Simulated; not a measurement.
# CeBaFe2O5, PBEsol: a self-consistent calculation at fixed positions

Program: an electronic-structure code (development build), plane waves with its own PAW datasets. The cell is a known structure type with other elements put in, at an estimated volume. It was generated, and needn't be a real material.

## Input

Lengths are in Å, energies in eV and positions fractional. Keys for the starting density, mixing and convergence are left out.

```yaml
crystal:
  lattice:
    - [3.986268, 0.0, 0.0]
    - [0.0, 3.966141, 0.0]
    - [0.0, 0.0, 7.667076]
  atoms:
    - { symbol: Ce, position: [0.0, 0.0, 0.5] }
    - { symbol: Ba, position: [0.0, 0.0, 0.0] }
    - { symbol: Fe, position: [0.5, 0.5, 0.26399] }
    - { symbol: Fe, position: [0.5, 0.5, 0.73601] }
    - { symbol: O, position: [0.5, 0.5, 0.0] }
    - { symbol: O, position: [0.5, 0.0, 0.3137] }
    - { symbol: O, position: [0.5, 0.0, 0.6863] }
    - { symbol: O, position: [0.0, 0.5, 0.3127] }
    - { symbol: O, position: [0.0, 0.5, 0.6873] }
kpoints:
  mp_grid: { grid: [5, 5, 3], shift: [0.0, 0.5, 0.5] }
magnetization:
  spin_polarized: false
scf:
  occupations: { method: fermi_dirac }
  lower_state_search: "off"
hamiltonian:
  pseudopotentials: { kind: paw }
  xc: pbesol
basis:
  ecutwfc: 420
```

## Result

- Free energy: -24055.1261 eV per cell, -2672.7918 eV per atom (its zero depends on the PAW datasets)
- Energy extrapolated to zero smearing: -24054.9255 eV per cell
- Valence electrons: 84
- k-points at the start of the run: 18
- Spin: not polarised

Electrons near each atom are the smooth valence density's integral over a sphere (radii in Å: Ce 1.40, Ba 1.40, Fe 1.40, O 0.95). The spheres may overlap, only waves up to 11 Å⁻¹ are summed, and the values aren't ionic charges.

| Atom | Electrons |
|---|---|
| Ce 1 | 9.34 |
| Ba 2 | 7.36 |
| Fe 3 | 15.96 |
| Fe 4 | 15.96 |
| O 5 | 5.58 |
| O 6 | 5.62 |
| O 7 | 5.62 |
| O 8 | 5.62 |
| O 9 | 5.62 |

Long-wave Fourier components of the smooth valence density, as its integral over the cell times exp(-iG·r), in electrons:

| h k l | d, Å | Re | Im |
|---|---|---|---|
| 0 0 1 | 7.667 | -7.67 | 0.00 |
| 1 0 0 | 3.986 | -19.2 | 0.00 |
| 0 1 0 | 3.966 | -19.2 | 0.00 |
| 0 0 2 | 3.833 | -22.7 | 0.00 |
| 1 0 1 | 3.537 | -4.07 | 0.00 |
| 1 0 -1 | 3.537 | -4.07 | 0.00 |
| 0 1 1 | 3.523 | -4.17 | 0.00 |
| 0 1 -1 | 3.523 | -4.17 | 0.00 |
| 1 1 0 | 2.812 | 16.1 | 0.00 |
| 1 -1 0 | 2.812 | 16.1 | 0.00 |
| 1 0 2 | 2.763 | 23.8 | 0.00 |
| 1 0 -2 | 2.763 | 23.8 | 0.00 |
| 0 1 2 | 2.756 | 23.9 | 0.00 |
| 0 1 -2 | 2.756 | 23.9 | 0.00 |

This state isn't known to be the ground state.
